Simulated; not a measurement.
# Rb2Cu4Br6, PBE: a self-consistent calculation at fixed positions

Program: an electronic-structure code (development build), plane waves with its own PAW datasets. The cell is a known structure type with other elements put in, then strained and with its atoms displaced. It was generated, and needn't be a real material.

## Input

Lengths are in Å, energies in eV and positions fractional. Keys for the starting density, mixing and convergence are left out.

```yaml
crystal:
  lattice:
    - [4.919264, 5.975974, 0.042558]
    - [4.971401, -6.017653, 0.020794]
    - [-0.037308, -0.010247, -5.608534]
  atoms:
    - { symbol: Rb, position: [0.663806, 0.31964, 0.752055] }
    - { symbol: Rb, position: [0.322698, 0.677074, 0.24772] }
    - { symbol: Cu, position: [0.849327, 0.829209, 0.975741] }
    - { symbol: Cu, position: [0.170563, 0.156712, 0.518737] }
    - { symbol: Cu, position: [0.156484, 0.155617, 0.015652] }
    - { symbol: Cu, position: [0.837002, 0.837832, 0.499293] }
    - { symbol: Br, position: [0.118203, 0.878278, 0.746551] }
    - { symbol: Br, position: [0.878403, 0.123694, 0.263174] }
    - { symbol: Br, position: [0.597702, 0.839426, 0.760163] }
    - { symbol: Br, position: [0.400484, 0.166788, 0.244351] }
    - { symbol: Br, position: [0.84959, 0.606155, 0.268251] }
    - { symbol: Br, position: [0.157086, 0.407761, 0.746837] }
kpoints:
  mp_grid: { grid: [3, 3, 3], shift: [0.0, 0.5, 0.5] }
magnetization:
  spin_polarized: false
scf:
  occupations: { method: fermi_dirac }
  lower_state_search: "off"
hamiltonian:
  pseudopotentials: { kind: paw }
  xc: pbe
basis:
  ecutwfc: 420
```

## Result

- Free energy: -49743.2838 eV per cell, -4145.2736 eV per atom (its zero depends on the PAW datasets)
- Energy extrapolated to zero smearing: -49743.2837 eV per cell
- Valence electrons: 136
- k-points at the start of the run: 14
- Spin: not polarised

Electrons near each atom are the smooth valence density's integral over a sphere (radii in Å: Rb 1.40, Cu 1.40, Br 1.40). The spheres may overlap, only waves up to 11 Å⁻¹ are summed, and the values aren't ionic charges.

| Atom | Electrons |
|---|---|
| Rb 1 | 7.43 |
| Rb 2 | 7.45 |
| Cu 3 | 18.62 |
| Cu 4 | 18.58 |
| Cu 5 | 18.57 |
| Cu 6 | 18.70 |
| Br 7 | 6.22 |
| Br 8 | 6.14 |
| Br 9 | 6.20 |
| Br 10 | 6.23 |
| Br 11 | 6.23 |
| Br 12 | 6.16 |

Long-wave Fourier components of the smooth valence density, as its integral over the cell times exp(-iG·r), in electrons:

| h k l | d, Å | Re | Im |
|---|---|---|---|
| 0 1 0 | 7.662 | 36.8 | 1.40 |
| 1 0 0 | 7.598 | 37.3 | -1.21 |
| 1 -1 0 | 5.997 | 63.5 | -3.93 |
| 0 0 1 | 5.608 | -0.74 | 2.93 |
| 1 1 0 | 4.945 | -25.7 | 1.18 |
| 0 1 -1 | 4.542 | -0.18 | -1.01 |
| 1 0 -1 | 4.539 | 4.46 | -1.56 |
| 0 1 1 | 4.509 | -0.65 | 1.72 |
| 1 0 1 | 4.486 | -2.41 | 0.25 |
| 1 -1 -1 | 4.104 | -1.15 | -3.25 |
| 1 -1 1 | 4.088 | 0.50 | 2.20 |
| 0 2 0 | 3.831 | -35.8 | -2.10 |
| 2 0 0 | 3.799 | -32.6 | 0.86 |
| 1 1 -1 | 3.733 | 3.72 | 0.62 |

This state isn't known to be the ground state.
